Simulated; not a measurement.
# Rh2Mo2, r2SCAN: a self-consistent calculation at fixed positions

Program: an electronic-structure code (development build), plane waves with its own PAW datasets. The cell is a known structure type with other elements put in, then strained and with its atoms displaced. It was generated, and needn't be a real material.

## Input

Lengths are in Å, energies in eV and positions fractional. Keys for the starting density, mixing and convergence are left out.

```yaml
crystal:
  lattice:
    - [4.32648, 0.029719, 0.112965]
    - [0.018466, 2.874781, -0.015449]
    - [0.122529, -0.026969, 4.688896]
  atoms:
    - { symbol: Rh, position: [0.236183, 0.518997, 0.676307] }
    - { symbol: Rh, position: [0.787556, 0.533488, 0.315709] }
    - { symbol: Mo, position: [0.198922, 0.981735, 0.177101] }
    - { symbol: Mo, position: [0.734454, 0.88857, 0.779475] }
kpoints:
  mp_grid: { grid: [4, 6, 4], shift: [0.0, 0.5, 0.0] }
magnetization:
  spin_polarized: false
scf:
  occupations: { method: fermi_dirac }
  lower_state_search: "off"
hamiltonian:
  pseudopotentials: { kind: paw }
  xc: r2scan
basis:
  ecutwfc: 500
```

## Result

- Free energy: -22764.6875 eV per cell, -5691.1719 eV per atom (its zero depends on the PAW datasets)
- Energy extrapolated to zero smearing: -22764.6316 eV per cell
- Valence electrons: 62
- k-points at the start of the run: 48
- Spin: not polarised

Electrons near each atom are the smooth valence density's integral over a sphere (radii in Å: Rh 1.40, Mo 1.40). The spheres may overlap, only waves up to 11 Å⁻¹ are summed, and the values aren't ionic charges.

| Atom | Electrons |
|---|---|
| Rh 1 | 16.71 |
| Rh 2 | 16.89 |
| Mo 3 | 12.99 |
| Mo 4 | 12.97 |

Long-wave Fourier components of the smooth valence density, as its integral over the cell times exp(-iG·r), in electrons:

| h k l | d, Å | Re | Im |
|---|---|---|---|
| 0 0 1 | 4.684 | -5.02 | 0.65 |
| 1 0 0 | 4.322 | 6.57 | 0.15 |
| 1 0 1 | 3.263 | 4.59 | -6.12 |
| 1 0 -1 | 3.096 | -5.55 | 3.26 |
| 0 1 0 | 2.874 | -7.44 | 9.04 |
| 0 1 -1 | 2.463 | 13.3 | 0.63 |
| 0 1 1 | 2.437 | 8.27 | -0.97 |
| 1 1 0 | 2.409 | -5.14 | -0.36 |
| 1 -1 0 | 2.378 | 2.51 | -1.07 |
| 0 0 2 | 2.342 | -19.3 | -2.96 |
| 2 0 0 | 2.161 | -22.7 | -1.77 |
| 1 1 1 | 2.159 | -18.6 | -4.12 |
| 1 -1 1 | 2.154 | -19.8 | -0.99 |
| 1 1 -1 | 2.125 | 21.1 | 0.20 |

This state isn't known to be the ground state.
